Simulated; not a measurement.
# GaAs, PBE: a self-consistent calculation at fixed positions

Program: an electronic-structure code (development build), plane waves with its own PAW datasets. The cell is a known structure type with other elements put in, at an estimated volume. It was generated, and needn't be a real material.

## Input

Lengths are in Å, energies in eV and positions fractional. Keys for the starting density, mixing and convergence are left out.

```yaml
crystal:
  lattice:
    - [0.0, 2.904125, 2.904125]
    - [2.904125, 0.0, 2.904125]
    - [2.904125, 2.904125, 0.0]
  atoms:
    - { symbol: Ga, position: [0.0, 0.0, 0.0] }
    - { symbol: As, position: [0.25, 0.25, 0.25] }
kpoints:
  mp_grid: { grid: [5, 5, 5], shift: [0.0, 0.0, 0.0] }
magnetization:
  spin_polarized: false
scf:
  occupations: { method: gaussian, width: 0.1401 }
  lower_state_search: "off"
hamiltonian:
  pseudopotentials: { kind: paw }
  xc: pbe
basis:
  ecutwfc: 420
```

## Result

- Free energy: -8639.7911 eV per cell, -4319.8956 eV per atom (its zero depends on the PAW datasets)
- Energy extrapolated to zero smearing: -8639.7902 eV per cell
- Valence electrons: 28
- k-points at the start of the run: 10
- Spin: not polarised

Electrons near each atom are the smooth valence density's integral over a sphere (radii in Å: Ga 1.40, As 1.40). The spheres may overlap, only waves up to 11 Å⁻¹ are summed, and the values aren't ionic charges.

| Atom | Electrons |
|---|---|
| Ga 1 | 11.98 |
| As 2 | 14.10 |

Long-wave Fourier components of the smooth valence density, as its integral over the cell times exp(-iG·r), in electrons:

| h k l | d, Å | Re | Im |
|---|---|---|---|
| 0 1 0 | 3.353 | 9.58 | -10.8 |
| 1 0 0 | 3.353 | 9.58 | -10.8 |
| 1 1 1 | 3.353 | 9.58 | 10.8 |
| 0 0 1 | 3.353 | 9.58 | -10.8 |
| 0 1 1 | 2.904 | -0.95 | 0.00 |
| 1 0 1 | 2.904 | -0.95 | 0.00 |
| 1 1 0 | 2.904 | -0.95 | 0.00 |
| 0 1 -1 | 2.054 | 14.4 | 0.00 |
| 1 0 -1 | 2.054 | 14.4 | 0.00 |
| 1 1 2 | 2.054 | 14.4 | 0.00 |
| 1 2 1 | 2.054 | 14.4 | 0.00 |
| 1 -1 0 | 2.054 | 14.4 | 0.00 |
| 2 1 1 | 2.054 | 14.4 | 0.00 |
| 0 1 2 | 1.751 | 6.17 | 6.12 |

This state isn't known to be the ground state.
